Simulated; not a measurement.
# Sn2LiRu, r2SCAN with spin-orbit coupling: a self-consistent calculation at fixed positions

Program: an electronic-structure code (development build), plane waves with its own PAW datasets. The cell is a known structure type with other elements put in, then strained and with its atoms displaced. It was generated, and needn't be a real material.

## Input

Lengths are in Å, energies in eV and positions fractional. Keys for the starting density, mixing and convergence are left out.

```yaml
crystal:
  lattice:
    - [-0.190551, 3.230282, 3.33823]
    - [3.122725, -0.100716, 3.248395]
    - [3.079394, 3.097116, -0.057385]
  atoms:
    - { symbol: Sn, position: [0.277621, 0.215738, 0.250576] }
    - { symbol: Sn, position: [0.731174, 0.787822, 0.725359] }
    - { symbol: Li, position: [0.974401, 0.010593, 0.017068] }
    - { symbol: Ru, position: [0.510319, 0.440922, 0.529692], spin: 2, spin_axis: [0.70501, 0.70907, -0.01314] }
kpoints:
  mp_grid: { grid: [5, 5, 5], shift: [0.0, 0.0, 0.0] }
magnetization:
  noncollinear: true
  spin_orbit: true
scf:
  occupations: { method: fermi_dirac, width: 0.0231 }
hamiltonian:
  pseudopotentials: { kind: paw_fr }
  xc: r2scan
basis:
  ecutwfc: 500
```

## Result

- Free energy: -18146.3041 eV per cell, -4536.5760 eV per atom (its zero depends on the PAW datasets)
- Energy extrapolated to zero smearing: -18146.3025 eV per cell
- Valence electrons: 47
- k-points at the start of the run: 125
- Spin: spinor wavefunctions, with every site's spin moment under 0.01 μB

Electrons near each atom are the smooth valence density's integral over a sphere (radii in Å: Sn 1.40, Li 1.40, Ru 1.40). The spheres may overlap, only waves up to 11 Å⁻¹ are summed, and the values aren't ionic charges.

| Atom | Electrons |
|---|---|
| Sn 1 | 12.41 |
| Sn 2 | 12.46 |
| Li 3 | 2.93 |
| Ru 4 | 15.33 |

Long-wave Fourier components of the smooth valence density, as its integral over the cell times exp(-iG·r), in electrons:

| h k l | d, Å | Re | Im |
|---|---|---|---|
| 1 0 0 | 3.905 | -12.6 | 1.21 |
| 0 1 0 | 3.766 | -4.41 | -4.48 |
| 0 0 1 | 3.692 | -10.7 | 1.82 |
| 1 1 1 | 3.606 | -9.19 | -1.40 |
| 1 1 0 | 3.319 | -5.57 | 4.10 |
| 1 0 1 | 3.208 | -4.90 | -3.28 |
| 0 1 1 | 3.188 | -4.98 | 0.45 |
| 1 0 -1 | 2.352 | 21.5 | 0.01 |
| 1 -1 0 | 2.348 | 20.0 | -2.94 |
| 2 1 1 | 2.315 | 21.1 | 0.75 |
| 0 1 -1 | 2.298 | 19.3 | 2.81 |
| 1 2 1 | 2.249 | 19.3 | 3.42 |
| 1 1 2 | 2.183 | 19.6 | 0.68 |
| 2 1 0 | 2.032 | -3.55 | -1.13 |

This state isn't known to be the ground state.
